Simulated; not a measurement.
# O2La2Se, a composed functional: a self-consistent calculation at fixed positions

Program: an electronic-structure code (development build), plane waves with its own PAW datasets. The cell is a crystal's, with a point defect. It was generated, and needn't be a real material.

## Input

Lengths are in Å, energies in eV and positions fractional. Keys for the starting density, mixing and convergence are left out.

```yaml
crystal:
  lattice:
    - [4.13948, 0.014458, 0.045404]
    - [-2.057219, 3.571482, -0.003546]
    - [0.077812, 0.037907, 7.013624]
  atoms:
    - { symbol: O, position: [0.673087, 0.321532, 0.61067] }
    - { symbol: O, position: [0.318963, 0.685618, 0.394218] }
    - { symbol: La, position: [0.718182, 0.3509, 0.241986] }
    - { symbol: La, position: [0.333916, 0.614587, 0.718353] }
    - { symbol: Se, position: [0.976907, 0.971448, 0.996958] }
kpoints:
  mp_grid: { grid: [3, 3, 2], shift: [0, 0, 0] }
magnetization:
  spin_polarized: false
scf:
  occupations: { method: fermi_dirac }
hamiltonian:
  pseudopotentials: { kind: paw }
  xc: { preset: r2scan0, exx: 0.309 }
basis:
  ecutwfc: 500
```

## Result

The hybrid ran on the mesh above. Its free energy and density were then corrected to a 5×5×3 mesh, by adding the change that an r2SCAN run showed between the two meshes.

- Free energy: -19153.1596 eV per cell, -3830.6319 eV per atom (its zero depends on the PAW datasets)
- Valence electrons: 50
- k-points at the start of the run: 10
- Spin: not polarised

Electrons near each atom are the smooth valence density's integral over a sphere (radii in Å: O 0.95, La 1.40, Se 1.40). The spheres may overlap, only waves up to 11 Å⁻¹ are summed, and the values aren't ionic charges.

| Atom | Electrons |
|---|---|
| O 1 | 5.68 |
| O 2 | 5.69 |
| La 3 | 8.10 |
| La 4 | 8.17 |
| Se 5 | 15.35 |

Long-wave Fourier components of the smooth valence density, as the integral over the cell of the density times exp(-iG·r), in electrons:

| h k l | d, Å | Re | Im |
|---|---|---|---|
| 0 0 1 | 7.012 | 4.41 | 0.29 |
| 1 0 0 | 3.593 | 3.87 | 2.25 |
| 0 1 0 | 3.579 | 0.77 | 1.54 |
| 1 -1 0 | 3.572 | 1.22 | 0.53 |
| 0 0 2 | 3.506 | 4.51 | -2.08 |
| 1 0 1 | 3.230 | 17.9 | 1.51 |
| 0 1 1 | 3.201 | 14.0 | 0.50 |
| 1 -1 1 | 3.201 | 13.4 | 1.25 |
| 0 1 -1 | 3.174 | 15.7 | 1.78 |
| 1 0 -1 | 3.167 | 12.5 | 4.07 |
| 1 -1 -1 | 3.166 | 18.9 | -3.66 |
| 1 0 2 | 2.541 | 17.3 | 1.84 |
| 1 -1 2 | 2.519 | 5.76 | -0.18 |
| 0 1 2 | 2.518 | 5.75 | 4.00 |

This state isn't known to be the ground state.
